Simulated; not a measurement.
# Ga4Na, PBE: a self-consistent calculation at fixed positions

Program: an electronic-structure code (development build), plane waves with its own PAW datasets. The cell is a crystal's, with a point defect. It was generated, and needn't be a real material.

## Input

Lengths are in Å, energies in eV and positions fractional. Keys for the starting density, mixing and convergence are left out.

```yaml
crystal:
  lattice:
    - [-0.027331, 4.135339, -0.02002]
    - [4.161487, -0.027331, 0.015278]
    - [2.046837, 2.080528, -5.736016]
  atoms:
    - { symbol: Ga, position: [0.405941, 0.418223, 0.239238] }
    - { symbol: Ga, position: [0.654951, 0.667658, 0.746264] }
    - { symbol: Ga, position: [0.995134, 0.991691, 0.021592] }
    - { symbol: Ga, position: [0.721527, 0.263042, 0.522712] }
    - { symbol: Na, position: [0.231611, 0.699908, 0.49954] }
kpoints:
  mp_grid: { grid: [5, 5, 3], shift: [0.0, 0.0, 0.5] }
magnetization:
  spin_polarized: false
scf:
  occupations: { method: fermi_dirac }
  lower_state_search: "off"
hamiltonian:
  pseudopotentials: { kind: paw }
  xc: pbe
basis:
  ecutwfc: 420
```

## Result

- Free energy: -16616.5055 eV per cell, -3323.3011 eV per atom (its zero depends on the PAW datasets)
- Energy extrapolated to zero smearing: -16616.4680 eV per cell
- Valence electrons: 61
- k-points at the start of the run: 38
- Spin: not polarised

Electrons near each atom are the smooth valence density's integral over a sphere (radii in Å: Ga 1.40, Na 1.40). The spheres may overlap, only waves up to 11 Å⁻¹ are summed, and the values aren't ionic charges.

| Atom | Electrons |
|---|---|
| Ga 1 | 11.98 |
| Ga 2 | 12.07 |
| Ga 3 | 11.63 |
| Ga 4 | 12.21 |
| Na 5 | 8.75 |

Long-wave Fourier components of the smooth valence density, as its integral over the cell times exp(-iG·r), in electrons:

| h k l | d, Å | Re | Im |
|---|---|---|---|
| 0 0 1 | 5.733 | -7.57 | 0.10 |
| 0 1 0 | 3.921 | -6.94 | 1.08 |
| 0 1 1 | 3.903 | 0.34 | 5.58 |
| 1 0 1 | 3.901 | -4.98 | -2.00 |
| 1 0 0 | 3.878 | -5.06 | 5.99 |
| 1 -1 0 | 2.953 | 11.7 | 0.19 |
| 1 1 1 | 2.914 | 10.3 | -10.0 |
| 0 0 2 | 2.867 | 6.00 | -6.45 |
| 0 1 -1 | 2.825 | 21.5 | 0.47 |
| 1 0 2 | 2.820 | 22.0 | -0.99 |
| 0 1 2 | 2.805 | 15.0 | -6.07 |
| 1 0 -1 | 2.794 | 22.3 | -3.28 |
| 1 -1 1 | 2.638 | 23.1 | -1.49 |
| 1 -1 -1 | 2.612 | 22.3 | 3.01 |

This state isn't known to be the ground state.
